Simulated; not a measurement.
# Ca2SrBO3, Hartree-Fock: a self-consistent calculation at fixed positions

Program: an electronic-structure code (development build), plane waves with its own PAW datasets. The cell is a crystal's, with a point defect. It was generated, and needn't be a real material.

## Input

Lengths are in Å, energies in eV and positions fractional. Keys for the starting density, mixing and convergence are left out.

```yaml
crystal:
  lattice:
    - [5.251916, 3.105078, 1.323133]
    - [-5.259847, 3.198668, 1.121189]
    - [0.077086, -6.321143, 1.266157]
  atoms:
    - { symbol: Ca, position: [0.460478, 0.451904, 0.949019] }
    - { symbol: Sr, position: [0.075652, 0.565151, 0.593066] }
    - { symbol: Ca, position: [0.485094, 0.951607, 0.496145] }
    - { symbol: B, position: [0.958674, 0.950599, 0.969243] }
    - { symbol: O, position: [0.888409, 0.156116, 0.021604] }
    - { symbol: O, position: [0.036726, 0.890872, 0.162046] }
    - { symbol: O, position: [0.127107, 0.960808, 0.849088] }
kpoints:
  mp_grid: { grid: [3, 3, 3], shift: [0, 0, 0] }
magnetization:
  spin_polarized: false
scf:
  occupations: { method: methfessel_paxton, width: 0.0524 }
hamiltonian:
  pseudopotentials: { kind: paw }
  xc: hf
total_charge: 1
basis:
  ecutwfc: 420
```

## Result

The hybrid ran on the mesh above. Its free energy and density were then corrected to a 5×5×5 mesh, by adding the change that a PBE run showed between the two meshes.

- Free energy: -8945.0750 eV per cell, -1277.8679 eV per atom (its zero depends on the PAW datasets)
- Valence electrons: 50
- k-points at the start of the run: 14
- Spin: not polarised

Electrons near each atom are the smooth valence density's integral over a sphere (radii in Å: Ca 1.40, Sr 1.40, B 1.15, O 0.95). The spheres may overlap, only waves up to 11 Å⁻¹ are summed, and the values aren't ionic charges.

| Atom | Electrons |
|---|---|
| Ca 1 | 8.31 |
| Sr 2 | 8.30 |
| Ca 3 | 8.37 |
| B 4 | 4.15 |
| O 5 | 5.88 |
| O 6 | 5.89 |
| O 7 | 5.92 |

Long-wave Fourier components of the smooth valence density, as its integral over the cell times exp(-iG·r), in electrons:

| h k l | d, Å | Re | Im |
|---|---|---|---|
| 0 1 -1 | 5.454 | 1.21 | -2.53 |
| 1 0 -1 | 5.371 | 1.40 | 2.68 |
| 1 -1 0 | 5.253 | 0.46 | -1.81 |
| 1 0 0 | 3.470 | 6.24 | -5.71 |
| 0 0 1 | 3.463 | 7.02 | 3.96 |
| 0 1 0 | 3.398 | 8.16 | 2.76 |
| 1 1 -2 | 3.157 | -5.95 | -3.81 |
| 1 -2 1 | 3.085 | -7.75 | -2.82 |
| 2 -1 -1 | 3.040 | -8.89 | 2.12 |
| 1 -1 1 | 2.948 | 18.6 | -2.41 |
| 1 1 -1 | 2.907 | 20.8 | 1.43 |
| 1 -1 -1 | 2.838 | 16.2 | -0.62 |
| 0 2 -2 | 2.727 | 10.2 | -5.91 |
| 2 0 -2 | 2.686 | 10.1 | 11.3 |

This state isn't known to be the ground state.
